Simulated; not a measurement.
# LaSn, a composed functional: a self-consistent calculation at fixed positions

Program: an electronic-structure code (development build), plane waves with its own PAW datasets. The cell is a known structure type with other elements put in, then strained and with its atoms displaced. It was generated, and needn't be a real material.

## Input

Lengths are in Å, energies in eV and positions fractional. Keys for the starting density, mixing and convergence are left out.

```yaml
crystal:
  lattice:
    - [-0.018798, 3.083748, 3.11079]
    - [3.094598, -0.015924, 3.107916]
    - [3.102396, 3.088673, -0.023722]
  atoms:
    - { symbol: La, position: [0.508496, 0.465012, 0.458435] }
    - { symbol: Sn, position: [0.97647, 0.032948, 0.934791] }
kpoints:
  mp_grid: { grid: [5, 5, 5], shift: [0.0, 0.5, 0.0] }
magnetization:
  spin_polarized: false
scf:
  occupations: { method: fermi_dirac }
  lower_state_search: "off"
hamiltonian:
  pseudopotentials: { kind: paw }
  xc: { exchange: { rpw86: 0.4, pbe: 0.6 }, correlation: lda }
basis:
  ecutwfc: 420
```

## Result

- Free energy: -12438.9085 eV per cell, -6219.4543 eV per atom (its zero depends on the PAW datasets)
- Energy extrapolated to zero smearing: -12438.8728 eV per cell
- Valence electrons: 25
- k-points at the start of the run: 63
- Spin: not polarised

Electrons near each atom are the smooth valence density's integral over a sphere (radii in Å: La 1.40, Sn 1.40). The spheres may overlap, only waves up to 11 Å⁻¹ are summed, and the values aren't ionic charges.

| Atom | Electrons |
|---|---|
| La 1 | 8.36 |
| Sn 2 | 12.56 |

Long-wave Fourier components of the smooth valence density, as the integral over the cell of the density times exp(-iG·r), in electrons:

| h k l | d, Å | Re | Im |
|---|---|---|---|
| 0 0 1 | 3.602 | 3.60 | 2.43 |
| 1 0 0 | 3.595 | 4.12 | 1.69 |
| 0 1 0 | 3.591 | 4.15 | -3.11 |
| 1 1 1 | 3.566 | 4.11 | 1.07 |
| 1 1 0 | 3.121 | 12.7 | 0.18 |
| 0 1 1 | 3.108 | 12.1 | 3.64 |
| 1 0 1 | 3.094 | 11.3 | 5.36 |
| 1 0 -1 | 2.212 | 7.62 | -2.15 |
| 0 1 -1 | 2.205 | 6.80 | -3.46 |
| 1 -1 0 | 2.197 | 7.38 | 1.48 |
| 1 2 1 | 2.193 | 7.34 | 2.04 |
| 2 1 1 | 2.190 | 6.94 | 3.50 |
| 1 1 2 | 2.189 | 5.73 | 5.25 |
| 1 1 -1 | 1.887 | 3.10 | -2.04 |

This state isn't known to be the ground state.
